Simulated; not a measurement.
# SrHo2NiO5SnK2Cl6, r2SCAN: a self-consistent calculation at fixed positions

Program: an electronic-structure code (development build), plane waves with its own PAW datasets. The cell is a stack of two films. It was generated, and needn't be a real material.

## Input

Lengths are in Å, energies in eV and positions fractional. Keys for the starting density, mixing and convergence are left out.

```yaml
crystal:
  lattice:
    - [6.387762, 0.014945, 0.007159]
    - [3.179792, -6.032736, 0.007454]
    - [0.011628, -0.006677, 10.399354]
  atoms:
    - { symbol: Sr, position: [0.864665, 0.464614, 0.145889] }
    - { symbol: Ho, position: [0.455383, 0.158862, 0.158797], spin: 4.0 }
    - { symbol: Ho, position: [0.119065, 0.877559, 0.072805], spin: -4.0 }
    - { symbol: Ni, position: [0.248296, 0.592081, 0.263227], spin: 2.0 }
    - { symbol: O, position: [0.916137, 0.865649, 0.224399] }
    - { symbol: O, position: [0.382765, 0.884287, 0.241964] }
    - { symbol: O, position: [0.781775, 0.12731, 0.036513] }
    - { symbol: O, position: [0.239435, 0.13147, 0.001031] }
    - { symbol: O, position: [0.313608, 0.481226, 0.12153] }
    - { symbol: Sn, position: [0.475549, 0.437616, 0.654171] }
    - { symbol: K, position: [0.84444, 0.753645, 0.79259] }
    - { symbol: K, position: [0.147154, 0.136693, 0.486019] }
    - { symbol: Cl, position: [0.697968, 0.565646, 0.491032] }
    - { symbol: Cl, position: [0.82143, 0.245304, 0.800571] }
    - { symbol: Cl, position: [0.330815, 0.2521, 0.784252] }
    - { symbol: Cl, position: [0.127915, 0.622429, 0.477354] }
    - { symbol: Cl, position: [0.320886, 0.77269, 0.791796] }
    - { symbol: Cl, position: [0.658758, 0.094655, 0.485411] }
kpoints:
  mp_grid: { grid: [3, 3, 2], shift: [0.5, 0.5, 0.0] }
magnetization:
  spin_polarized: true
scf:
  occupations: { method: fermi_dirac }
hamiltonian:
  pseudopotentials: { kind: paw }
  xc: r2scan
basis:
  ecutwfc: 500
```

## Result

- Free energy: -50549.3691 eV per cell, -2808.2983 eV per atom (its zero depends on the PAW datasets)
- Energy extrapolated to zero smearing: -50549.3365 eV per cell
- Valence electrons: 174
- k-points at the start of the run: 10
- Spin: collinear
- Total spin moment of the cell: about 1.9 μB

Electrons near each atom are the smooth valence density's integral over a sphere (radii in Å: Sr 1.40, Ho 1.40, Ni 1.38, O 0.95, Sn 1.40, K 1.40, Cl 1.28). The spheres may overlap, only waves up to 11 Å⁻¹ are summed, and the values aren't ionic charges. The spin moments are the program's own, from other spheres that don't overlap.

| Atom | Electrons | Spin moment, μB |
|---|---|---|
| Sr 1 | 7.90 | -0.01 |
| Ho 2 | 19.04 | 3.89 |
| Ho 3 | 19.15 | -3.88 |
| Ni 4 | 18.36 | 1.07 |
| O 5 | 5.61 | 0.24 |
| O 6 | 5.54 | 0.13 |
| O 7 | 5.64 | 0.15 |
| O 8 | 5.60 | 0.04 |
| O 9 | 5.91 | 0.14 |
| Sn 10 | 12.13 | 0.00 |
| K 11 | 7.80 | 0.00 |
| K 12 | 7.81 | 0.00 |
| Cl 13 | 6.20 | 0.00 |
| Cl 14 | 6.22 | 0.01 |
| Cl 15 | 6.25 | 0.00 |
| Cl 16 | 6.23 | 0.01 |
| Cl 17 | 6.23 | 0.00 |
| Cl 18 | 6.19 | 0.00 |

Long-wave Fourier components of the smooth valence density, as its integral over the cell times exp(-iG·r), in electrons:

| h k l | d, Å | Re | Im |
|---|---|---|---|
| 0 0 1 | 10.399 | 21.8 | -32.0 |
| 0 1 0 | 6.040 | 2.67 | -1.96 |
| 1 0 0 | 5.658 | -5.80 | -34.5 |
| 1 1 0 | 5.636 | 19.7 | 29.8 |
| 0 1 1 | 5.226 | 33.3 | -8.68 |
| 0 1 -1 | 5.220 | 14.3 | 5.56 |
| 0 0 2 | 5.200 | -15.2 | -38.4 |
| 1 0 1 | 4.973 | -14.9 | -14.3 |
| 1 0 -1 | 4.967 | 33.1 | -7.95 |
| 1 1 1 | 4.960 | 21.2 | 4.96 |
| 1 1 -1 | 4.950 | -12.1 | 1.46 |
| 0 1 2 | 3.943 | 8.71 | -14.9 |
| 0 1 -2 | 3.938 | 30.2 | -10.1 |
| 1 0 2 | 3.831 | 8.16 | 21.2 |

A later search on this cell and these settings reached a state 1.6 meV per atom lower, so the state above isn't the ground state. An open f shell has many self-consistent states, and a run often ends in a higher one.
